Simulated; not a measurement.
# KCd4P3, PBE: a self-consistent calculation at fixed positions

Program: an electronic-structure code (development build), plane waves with its own PAW datasets. The cell is strained, with displaced atoms. It was generated, and needn't be a real material.

## Input

Lengths are in Å, energies in eV and positions fractional. Keys for the starting density, mixing and convergence are left out.

```yaml
crystal:
  lattice:
    - [4.247645, -0.05183, -0.034065]
    - [-2.168708, 3.830817, 0.122429]
    - [-2.231069, 1.623912, 11.826168]
  atoms:
    - { symbol: K, position: [0.493777, 0.488071, 0.501651] }
    - { symbol: Cd, position: [0.101039, 0.921414, 0.26864] }
    - { symbol: Cd, position: [0.914395, 0.080398, 0.73321] }
    - { symbol: Cd, position: [0.313118, 0.711055, 0.90009] }
    - { symbol: Cd, position: [0.714667, 0.31172, 0.094542] }
    - { symbol: P, position: [0.212715, 0.737249, 0.694518] }
    - { symbol: P, position: [0.784156, 0.227384, 0.312559] }
    - { symbol: P, position: [0.989167, 0.989609, 0.999229] }
kpoints:
  mp_grid: { grid: [5, 5, 2], shift: [0.5, 0.5, 0.5] }
magnetization:
  spin_polarized: false
scf:
  occupations: { method: fermi_dirac }
  lower_state_search: "off"
hamiltonian:
  pseudopotentials: { kind: paw }
  xc: pbe
basis:
  ecutwfc: 420
```

## Result

- Free energy: -36824.1125 eV per cell, -4603.0141 eV per atom (its zero depends on the PAW datasets)
- Energy extrapolated to zero smearing: -36824.1114 eV per cell
- Valence electrons: 104
- k-points at the start of the run: 25
- Spin: not polarised

Electrons near each atom are the smooth valence density's integral over a sphere (radii in Å: K 1.40, Cd 1.40, P 1.39). The spheres may overlap, only waves up to 11 Å⁻¹ are summed, and the values aren't ionic charges.

| Atom | Electrons |
|---|---|
| K 1 | 7.85 |
| Cd 2 | 18.83 |
| Cd 3 | 18.85 |
| Cd 4 | 18.80 |
| Cd 5 | 18.75 |
| P 6 | 4.63 |
| P 7 | 4.56 |
| P 8 | 4.44 |

Long-wave Fourier components of the smooth valence density, as its integral over the cell times exp(-iG·r), in electrons:

| h k l | d, Å | Re | Im |
|---|---|---|---|
| 0 0 1 | 11.759 | 20.2 | 0.74 |
| 0 0 2 | 5.880 | -17.0 | 0.96 |
| 0 0 3 | 3.920 | 4.03 | -0.69 |
| 0 1 1 | 3.758 | -9.26 | 1.33 |
| 0 1 0 | 3.756 | 14.2 | 0.29 |
| 1 -1 -1 | 3.739 | 12.5 | -0.51 |
| 1 0 0 | 3.656 | 13.8 | -0.45 |
| 1 -1 0 | 3.633 | -6.89 | 0.09 |
| 1 0 -1 | 3.584 | -6.65 | 2.18 |
| 1 -1 -2 | 3.498 | 1.36 | -0.16 |
| 0 1 2 | 3.425 | -57.3 | 1.66 |
| 0 1 -1 | 3.421 | 3.92 | 0.44 |
| 1 0 1 | 3.406 | 1.75 | 0.70 |
| 1 -1 1 | 3.253 | -55.4 | 1.20 |

This state isn't known to be the ground state.
